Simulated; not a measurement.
# MgAg2O2H4, a composed functional: a self-consistent calculation at fixed positions

Program: an electronic-structure code (development build), plane waves with its own PAW datasets. The cell is a known structure type with other elements put in, at an estimated volume. It was generated, and needn't be a real material.

## Input

Lengths are in Å, energies in eV and positions fractional. Keys for the starting density, mixing and convergence are left out.

```yaml
crystal:
  lattice:
    - [3.609538, 4.166284, 0.0]
    - [3.609538, -4.166284, 0.0]
    - [0.529328, 0.0, -3.508307]
  atoms:
    - { symbol: Mg, position: [0.0, 0.0, 0.0] }
    - { symbol: Ag, position: [0.23723, 0.23723, 0.4412] }
    - { symbol: Ag, position: [0.76277, 0.76277, 0.5588] }
    - { symbol: O, position: [0.2342, 0.7658, 0.0] }
    - { symbol: O, position: [0.7658, 0.2342, 0.0] }
    - { symbol: H, position: [0.40955, 0.80195, 0.977] }
    - { symbol: H, position: [0.19805, 0.59045, 0.023] }
    - { symbol: H, position: [0.59045, 0.19805, 0.023] }
    - { symbol: H, position: [0.80195, 0.40955, 0.977] }
kpoints:
  mp_grid: { grid: [4, 4, 5], shift: [0.0, 0.0, 0.0] }
magnetization:
  spin_polarized: false
scf:
  occupations: { method: fermi_dirac, width: 0.0547 }
  lower_state_search: "off"
hamiltonian:
  pseudopotentials: { kind: paw }
  xc: { exchange: r2scan, correlation: pbe }
basis:
  ecutwfc: 500
```

## Result

- Free energy: -18331.8879 eV per cell, -2036.8764 eV per atom (its zero depends on the PAW datasets)
- Energy extrapolated to zero smearing: -18331.8839 eV per cell
- Valence electrons: 64
- k-points at the start of the run: 27
- Spin: not polarised

Electrons near each atom are the smooth valence density's integral over a sphere (radii in Å: Mg 1.40, Ag 1.40, O 0.95, H 0.66). The spheres may overlap, only waves up to 11 Å⁻¹ are summed, and the values aren't ionic charges.

| Atom | Electrons |
|---|---|
| Mg 1 | 9.85 |
| Ag 2 | 18.12 |
| Ag 3 | 18.12 |
| O 4 | 6.10 |
| O 5 | 6.10 |
| H 6 | 1.09 |
| H 7 | 1.09 |
| H 8 | 1.09 |
| H 9 | 1.09 |

Long-wave Fourier components of the smooth valence density, as its integral over the cell times exp(-iG·r), in electrons:

| h k l | d, Å | Re | Im |
|---|---|---|---|
| 1 0 0 | 5.421 | 11.7 | 0.00 |
| 0 1 0 | 5.421 | 11.7 | 0.00 |
| 1 -1 0 | 4.166 | 26.3 | 0.00 |
| 1 1 0 | 3.569 | -9.77 | 0.00 |
| 0 0 1 | 3.508 | -6.50 | 0.00 |
| 0 1 1 | 3.111 | -3.86 | 0.00 |
| 1 0 1 | 3.111 | -3.86 | 0.00 |
| 0 1 -1 | 2.804 | 14.1 | 0.00 |
| 1 0 -1 | 2.804 | 14.1 | 0.00 |
| 1 1 1 | 2.712 | 35.9 | 0.00 |
| 2 0 0 | 2.711 | -25.2 | 0.00 |
| 0 2 0 | 2.711 | -25.2 | 0.00 |
| 1 -1 1 | 2.684 | -24.3 | 0.00 |
| 1 -1 -1 | 2.684 | -24.3 | 0.00 |

This state isn't known to be the ground state.
